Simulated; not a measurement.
# AgCd, PBE: a self-consistent calculation at fixed positions

Program: an electronic-structure code (development build), plane waves with its own PAW datasets. The cell is a known structure type with other elements put in, then strained and with its atoms displaced. It was generated, and needn't be a real material.

## Input

Lengths are in Å, energies in eV and positions fractional. Keys for the starting density, mixing and convergence are left out.

```yaml
crystal:
  lattice:
    - [-0.027493, 2.750009, 2.661242]
    - [2.682337, -0.007106, 2.640855]
    - [2.663815, 2.7111, 0.011416]
  atoms:
    - { symbol: Ag, position: [0.998025, 0.010961, 0.993985] }
    - { symbol: Cd, position: [0.51991, 0.474673, 0.484206] }
kpoints:
  mp_grid: { grid: [6, 6, 6], shift: [0.5, 0.0, 0.5] }
magnetization:
  spin_polarized: false
scf:
  occupations: { method: fermi_dirac }
  lower_state_search: "off"
hamiltonian:
  pseudopotentials: { kind: paw }
  xc: pbe
basis:
  ecutwfc: 420
```

## Result

- Free energy: -15844.3403 eV per cell, -7922.1702 eV per atom (its zero depends on the PAW datasets)
- Energy extrapolated to zero smearing: -15844.3307 eV per cell
- Valence electrons: 39
- k-points at the start of the run: 108
- Spin: not polarised

Electrons near each atom are the smooth valence density's integral over a sphere (radii in Å: Ag 1.40, Cd 1.40). The spheres may overlap, only waves up to 11 Å⁻¹ are summed, and the values aren't ionic charges.

| Atom | Electrons |
|---|---|
| Ag 1 | 18.22 |
| Cd 2 | 18.92 |

Long-wave Fourier components of the smooth valence density, as its integral over the cell times exp(-iG·r), in electrons:

| h k l | d, Å | Re | Im |
|---|---|---|---|
| 1 0 0 | 3.137 | -0.71 | 1.90 |
| 0 1 0 | 3.105 | -0.68 | -3.08 |
| 1 1 1 | 3.095 | -0.70 | -2.08 |
| 0 0 1 | 3.078 | -0.77 | -0.87 |
| 1 0 1 | 2.734 | 24.2 | 0.27 |
| 0 1 1 | 2.687 | 23.5 | 2.80 |
| 1 1 0 | 2.645 | 23.5 | -0.23 |
| 1 -1 0 | 1.933 | 16.4 | -1.83 |
| 2 1 1 | 1.912 | 16.6 | 0.02 |
| 1 1 2 | 1.900 | 16.2 | 2.14 |
| 0 1 -1 | 1.890 | 16.2 | -0.31 |
| 1 0 -1 | 1.888 | 16.1 | -2.10 |
| 1 2 1 | 1.882 | 15.8 | 1.79 |
| 2 0 1 | 1.655 | -0.79 | 1.44 |

This state isn't known to be the ground state.
